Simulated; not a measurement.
# W2O6K6F, r2SCAN: a self-consistent calculation at fixed positions

Program: an electronic-structure code (development build), plane waves with its own PAW datasets. The system is an isolated atom, molecule or cluster in a periodic box.

## Input

Lengths are in Å, energies in eV and positions fractional. Keys for the starting density, mixing and convergence are left out.

```yaml
crystal:
  lattice:
    - [16.688801, 0.0, 0.0]
    - [0.0, 16.688801, 0.0]
    - [0.0, 0.0, 16.688801]
  atoms:
    - { symbol: W, position: [0.5, 0.5, 0.258388142], spin: 1 }
    - { symbol: O, position: [0.537985195, 0.313279278, 0.580537286] }
    - { symbol: K, position: [0.529259753, 0.373743511, 0.419462714] }
    - { symbol: O, position: [0.319302437, 0.560464233, 0.580537286] }
    - { symbol: K, position: [0.376028744, 0.537788567, 0.419462714] }
    - { symbol: O, position: [0.357287632, 0.373743511, 0.419462714] }
    - { symbol: K, position: [0.405288497, 0.411532078, 0.580537286] }
    - { symbol: O, position: [0.642712368, 0.626256489, 0.580537286] }
    - { symbol: K, position: [0.594711503, 0.588467922, 0.419462714] }
    - { symbol: O, position: [0.680697563, 0.439535767, 0.419462714] }
    - { symbol: K, position: [0.623971256, 0.462211433, 0.580537286] }
    - { symbol: O, position: [0.462014805, 0.686720722, 0.419462714] }
    - { symbol: K, position: [0.470740247, 0.626256489, 0.580537286] }
    - { symbol: F, position: [0.5, 0.5, 0.5] }
    - { symbol: W, position: [0.5, 0.5, 0.741611858], spin: 1 }
kpoints:
  mp_grid: { grid: [1, 1, 1], shift: [0.0, 0.0, 0.0] }
magnetization:
  spin_polarized: true
scf:
  occupations: { method: fermi_dirac }
hamiltonian:
  pseudopotentials: { kind: paw }
  xc: r2scan
basis:
  ecutwfc: 500
```

## Result

- Free energy: -34243.2646 eV per cell, -2282.8843 eV per atom (its zero depends on the PAW datasets)
- Energy extrapolated to zero smearing: -34243.0895 eV per cell
- Valence electrons: 125
- k-points at the start of the run: 1
- Spin: collinear
- Total spin moment of the cell: about 18.9 μB

Electrons near each atom are the smooth valence density's integral over a sphere (radii in Å: W 1.40, O 0.95, K 1.40, F 0.96). The spheres may overlap, only waves up to 11 Å⁻¹ are summed, and the values aren't ionic charges. The spin moments are the program's own, from other spheres that don't overlap.

| Atom | Electrons | Spin moment, μB |
|---|---|---|
| W 1 | 12.09 | 4.58 |
| O 2 | 5.30 | 1.12 |
| K 3 | 7.84 | 0.01 |
| O 4 | 5.30 | 1.12 |
| K 5 | 7.84 | 0.01 |
| O 6 | 5.30 | 1.12 |
| K 7 | 7.84 | 0.01 |
| O 8 | 5.30 | 1.12 |
| K 9 | 7.84 | 0.01 |
| O 10 | 5.30 | 1.12 |
| K 11 | 7.84 | 0.01 |
| O 12 | 5.30 | 1.12 |
| K 13 | 7.84 | 0.01 |
| F 14 | 6.75 | 0.01 |
| W 15 | 12.09 | 4.58 |

Long-wave Fourier components of the smooth valence density, as its integral over the cell times exp(-iG·r), in electrons:

| h k l | d, Å | Re | Im |
|---|---|---|---|
| 0 0 1 | 16.689 | -86.1 | 0.00 |
| 0 1 0 | 16.689 | -102 | 0.00 |
| 1 0 0 | 16.689 | -102 | 0.00 |
| 0 1 1 | 11.801 | 66.5 | 0.00 |
| 0 1 -1 | 11.801 | 67.7 | 0.00 |
| 1 0 1 | 11.801 | 66.7 | 0.00 |
| 1 0 -1 | 11.801 | 67.5 | 0.00 |
| 1 1 0 | 11.801 | 83.1 | 0.00 |
| 1 -1 0 | 11.801 | 83.2 | 0.00 |
| 1 1 1 | 9.635 | -52.8 | 0.00 |
| 1 1 -1 | 9.635 | -49.3 | 0.00 |
| 1 -1 1 | 9.635 | -50.6 | 0.00 |
| 1 -1 -1 | 9.635 | -51.6 | 0.00 |
| 0 0 2 | 8.344 | 26.5 | 0.00 |

This state isn't known to be the ground state.
